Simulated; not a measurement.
# Ge4I2, PBE: a self-consistent calculation at fixed positions

Program: an electronic-structure code (development build), plane waves with its own PAW datasets. The cell is a known structure type with other elements put in, at an estimated volume. It was generated, and needn't be a real material.

## Input

Lengths are in Å, energies in eV and positions fractional. Keys for the starting density, mixing and convergence are left out.

```yaml
crystal:
  lattice:
    - [0.0, 3.572488, 0.0]
    - [4.83534, -1.786244, 0.0]
    - [-0.723576, 1.786244, -7.276395]
  atoms:
    - { symbol: Ge, position: [0.6017, 0.8029, 0.5995] }
    - { symbol: Ge, position: [0.3983, 0.1971, 0.4005] }
    - { symbol: Ge, position: [0.1437, 0.2586, 0.9712] }
    - { symbol: Ge, position: [0.8563, 0.7414, 0.0288] }
    - { symbol: I, position: [0.8426, 0.3894, 0.7042] }
    - { symbol: I, position: [0.1574, 0.6106, 0.2958] }
kpoints:
  mp_grid: { grid: [6, 4, 3], shift: [0.5, 0.0, 0.0] }
magnetization:
  spin_polarized: false
scf:
  occupations: { method: fermi_dirac }
  lower_state_search: "off"
hamiltonian:
  pseudopotentials: { kind: paw }
  xc: pbe
basis:
  ecutwfc: 420
```

## Result

- Free energy: -32199.6743 eV per cell, -5366.6124 eV per atom (its zero depends on the PAW datasets)
- Energy extrapolated to zero smearing: -32199.6270 eV per cell
- Valence electrons: 90
- k-points at the start of the run: 36
- Spin: not polarised

Electrons near each atom are the smooth valence density's integral over a sphere (radii in Å: Ge 1.40, I 1.40). The spheres may overlap, only waves up to 11 Å⁻¹ are summed, and the values aren't ionic charges.

| Atom | Electrons |
|---|---|
| Ge 1 | 12.82 |
| Ge 2 | 12.82 |
| Ge 3 | 12.88 |
| Ge 4 | 12.88 |
| I 5 | 15.17 |
| I 6 | 15.17 |

Long-wave Fourier components of the smooth valence density, as its integral over the cell times exp(-iG·r), in electrons:

| h k l | d, Å | Re | Im |
|---|---|---|---|
| 0 0 1 | 7.276 | -4.17 | 0.00 |
| 0 1 0 | 4.812 | -14.2 | 0.00 |
| 0 1 -1 | 4.210 | -8.75 | 0.00 |
| 0 1 1 | 3.842 | 4.92 | 0.00 |
| 0 0 2 | 3.638 | 7.15 | 0.00 |
| 1 0 0 | 3.289 | 8.17 | 0.00 |
| 1 -1 1 | 3.289 | 8.17 | 0.00 |
| 1 0 1 | 3.240 | 0.64 | 0.00 |
| 1 -1 0 | 3.240 | 0.63 | 0.00 |
| 0 1 -2 | 3.051 | -3.03 | 0.00 |
| 1 0 -1 | 2.802 | 39.3 | 0.00 |
| 1 -1 2 | 2.802 | 39.3 | 0.00 |
| 0 1 2 | 2.773 | 29.5 | 0.00 |
| 1 -1 -1 | 2.713 | 21.1 | 0.00 |

This state isn't known to be the ground state.
